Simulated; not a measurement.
# GeF, r2SCAN: a self-consistent calculation at fixed positions

Program: an electronic-structure code (development build), plane waves with its own PAW datasets. The cell is a known structure type with other elements put in, then strained and with its atoms displaced. It was generated, and needn't be a real material.

## Input

Lengths are in Å, energies in eV and positions fractional. Keys for the starting density, mixing and convergence are left out.

```yaml
crystal:
  lattice:
    - [0.00198, 2.428939, 2.430789]
    - [2.421728, 0.002733, 2.430036]
    - [2.422465, 2.428923, 0.001996]
  atoms:
    - { symbol: Ge, position: [0.008282, 0.025983, 0.983182] }
    - { symbol: F, position: [0.514634, 0.515055, 0.500681] }
kpoints:
  mp_grid: { grid: [6, 6, 6], shift: [0.5, 0.5, 0.5] }
magnetization:
  spin_polarized: false
scf:
  occupations: { method: cold, width: 0.0588 }
  lower_state_search: "off"
hamiltonian:
  pseudopotentials: { kind: paw }
  xc: r2scan
basis:
  ecutwfc: 500
```

## Result

- Free energy: -5110.7635 eV per cell, -2555.3818 eV per atom (its zero depends on the PAW datasets)
- Energy extrapolated to zero smearing: -5110.7633 eV per cell
- Valence electrons: 21
- k-points at the start of the run: 108
- Spin: not polarised

Electrons near each atom are the smooth valence density's integral over a sphere (radii in Å: Ge 1.40, F 0.96). The spheres may overlap, only waves up to 11 Å⁻¹ are summed, and the values aren't ionic charges.

| Atom | Electrons |
|---|---|
| Ge 1 | 12.44 |
| F 2 | 6.68 |

Long-wave Fourier components of the smooth valence density, as its integral over the cell times exp(-iG·r), in electrons:

| h k l | d, Å | Re | Im |
|---|---|---|---|
| 1 1 1 | 2.804 | 4.00 | -0.02 |
| 1 0 0 | 2.801 | 3.99 | 0.00 |
| 0 0 1 | 2.801 | 3.93 | 0.98 |
| 0 1 0 | 2.800 | 3.88 | -0.99 |
| 1 1 0 | 2.429 | 12.9 | -2.68 |
| 1 0 1 | 2.428 | 13.2 | -0.02 |
| 0 1 1 | 2.421 | 13.1 | -0.96 |
| 2 1 1 | 1.718 | 9.51 | -1.96 |
| 0 1 -1 | 1.716 | 9.48 | -2.00 |
| 1 2 1 | 1.715 | 9.33 | -2.66 |
| 1 1 2 | 1.715 | 9.65 | -0.67 |
| 1 0 -1 | 1.714 | 9.62 | -1.30 |
| 1 -1 0 | 1.713 | 9.66 | 0.72 |
| 2 2 1 | 1.465 | 2.86 | -0.82 |

This state isn't known to be the ground state.
